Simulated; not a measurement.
# KNB3, PBE0: a self-consistent calculation at fixed positions

Program: an electronic-structure code (development build), plane waves with its own PAW datasets. The cell is a known structure type with other elements put in, at an estimated volume. It was generated, and needn't be a real material.

## Input

Lengths are in Å, energies in eV and positions fractional. Keys for the starting density, mixing and convergence are left out.

```yaml
crystal:
  lattice:
    - [2.713175, 1.566455, 2.9385]
    - [-2.713175, 1.566455, 2.9385]
    - [0.0, -3.13291, 2.9385]
  atoms:
    - { symbol: K, position: [0.5, 0.5, 0.5] }
    - { symbol: "N", position: [0.0642, 0.0641, 0.0642] }
    - { symbol: B, position: [0.93183, 0.93179, 0.33146] }
    - { symbol: B, position: [0.33146, 0.93183, 0.93179] }
    - { symbol: B, position: [0.93179, 0.33146, 0.93183] }
kpoints:
  mp_grid: { grid: [3, 3, 3], shift: [0, 0, 0] }
magnetization:
  spin_polarized: false
scf:
  occupations: { method: fermi_dirac }
hamiltonian:
  pseudopotentials: { kind: paw }
  xc: pbe0
basis:
  ecutwfc: 420
```

## Result

The hybrid ran on the mesh above. Its free energy and density were then corrected to a 4×4×4 mesh, by adding the change that a PBE run showed between the two meshes.

- Free energy: -2380.2216 eV per cell, -476.0443 eV per atom (its zero depends on the PAW datasets)
- Valence electrons: 23
- k-points at the start of the run: 14
- Spin: not polarised

Electrons near each atom are the smooth valence density's integral over a sphere (radii in Å: K 1.40, N 1.02, B 1.15). The spheres may overlap, only waves up to 11 Å⁻¹ are summed, and the values aren't ionic charges.

| Atom | Electrons |
|---|---|
| K 1 | 8.01 |
| N 2 | 6.12 |
| B 3 | 3.59 |
| B 4 | 3.59 |
| B 5 | 3.58 |

Long-wave Fourier components of the smooth valence density, as its integral over the cell times exp(-iG·r), in electrons:

| h k l | d, Å | Re | Im |
|---|---|---|---|
| 0 0 1 | 4.147 | -0.28 | -1.36 |
| 0 1 0 | 4.147 | -0.25 | -1.35 |
| 1 0 0 | 4.147 | -0.28 | -1.36 |
| 1 1 0 | 3.215 | 8.26 | -4.32 |
| 0 1 1 | 3.215 | 8.26 | -4.32 |
| 1 0 1 | 3.215 | 8.26 | -4.30 |
| 1 1 1 | 2.938 | -2.44 | -6.94 |
| 0 1 -1 | 2.713 | 7.14 | 0.01 |
| 1 0 -1 | 2.713 | 7.08 | 0.00 |
| 1 -1 0 | 2.713 | 7.14 | -0.01 |
| 1 1 -1 | 2.270 | -2.50 | -2.31 |
| 1 -1 1 | 2.270 | -2.50 | -2.32 |
| 1 -1 -1 | 2.270 | -2.50 | 2.31 |
| 0 0 2 | 2.074 | 5.41 | -0.48 |

This state isn't known to be the ground state.
